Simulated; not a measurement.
# Fe2Al4O8, r2SCAN: a self-consistent calculation at fixed positions

Program: an electronic-structure code (development build), plane waves with its own PAW datasets. The cell is strained, with displaced atoms. It was generated, and needn't be a real material.

## Input

Lengths are in Å, energies in eV and positions fractional. Keys for the starting density, mixing and convergence are left out.

```yaml
crystal:
  lattice:
    - [-0.090565, 4.216624, 3.996812]
    - [4.266834, -0.073166, 3.979413]
    - [4.312361, 4.244752, -0.118693]
  atoms:
    - { symbol: Fe, position: [0.135961, 0.118638, 0.104743] }
    - { symbol: Fe, position: [0.88727, 0.854761, 0.871665] }
    - { symbol: Al, position: [0.49089, 0.499473, 0.492916] }
    - { symbol: Al, position: [0.000726, 0.489412, 0.494999] }
    - { symbol: Al, position: [0.527867, 0.522069, 0.969703] }
    - { symbol: Al, position: [0.480516, 0.018551, 0.504809] }
    - { symbol: O, position: [0.248988, 0.26598, 0.26915] }
    - { symbol: O, position: [0.31045, 0.745219, 0.739478] }
    - { symbol: O, position: [0.260549, 0.262153, 0.709886] }
    - { symbol: O, position: [0.717171, 0.286309, 0.756552] }
    - { symbol: O, position: [0.728627, 0.259221, 0.241892] }
    - { symbol: O, position: [0.749079, 0.724185, 0.750075] }
    - { symbol: O, position: [0.258808, 0.707138, 0.244005] }
    - { symbol: O, position: [0.783465, 0.753593, 0.241673] }
kpoints:
  mp_grid: { grid: [4, 4, 4], shift: [0.5, 0.5, 0.0] }
magnetization:
  spin_polarized: false
scf:
  occupations: { method: cold, width: 0.0486 }
  lower_state_search: "off"
hamiltonian:
  pseudopotentials: { kind: paw }
  xc: r2scan
basis:
  ecutwfc: 500
```

## Result

- Free energy: -15690.0637 eV per cell, -1120.7188 eV per atom (its zero depends on the PAW datasets)
- Energy extrapolated to zero smearing: -15690.0637 eV per cell
- Valence electrons: 92
- k-points at the start of the run: 32
- Spin: not polarised

Electrons near each atom are the smooth valence density's integral over a sphere (radii in Å: Fe 1.40, Al 1.40, O 0.95). The spheres may overlap, only waves up to 11 Å⁻¹ are summed, and the values aren't ionic charges.

| Atom | Electrons |
|---|---|
| Fe 1 | 15.69 |
| Fe 2 | 15.98 |
| Al 3 | 2.58 |
| Al 4 | 2.97 |
| Al 5 | 3.59 |
| Al 6 | 3.03 |
| O 7 | 5.77 |
| O 8 | 5.84 |
| O 9 | 5.85 |
| O 10 | 5.77 |
| O 11 | 5.75 |
| O 12 | 5.88 |
| O 13 | 5.79 |
| O 14 | 5.73 |

Long-wave Fourier components of the smooth valence density, as its integral over the cell times exp(-iG·r), in electrons:

| h k l | d, Å | Re | Im |
|---|---|---|---|
| 0 0 1 | 4.939 | 16.1 | 1.45 |
| 1 0 0 | 4.890 | 13.2 | -1.25 |
| 0 1 0 | 4.865 | 10.7 | 1.39 |
| 1 1 1 | 4.752 | -8.58 | -1.89 |
| 0 1 1 | 4.333 | -0.10 | 1.47 |
| 1 0 1 | 4.266 | 1.03 | -0.54 |
| 1 1 0 | 4.045 | -1.22 | 0.78 |
| 1 -1 0 | 3.057 | 23.7 | -4.24 |
| 1 1 2 | 3.023 | -22.8 | -3.86 |
| 1 0 -1 | 3.006 | 23.2 | 2.67 |
| 0 1 -1 | 2.972 | 22.9 | 2.37 |
| 1 2 1 | 2.910 | -23.0 | -1.22 |
| 2 1 1 | 2.900 | -23.1 | -1.96 |
| 1 -1 -1 | 2.618 | 12.5 | -4.10 |

This state isn't known to be the ground state.
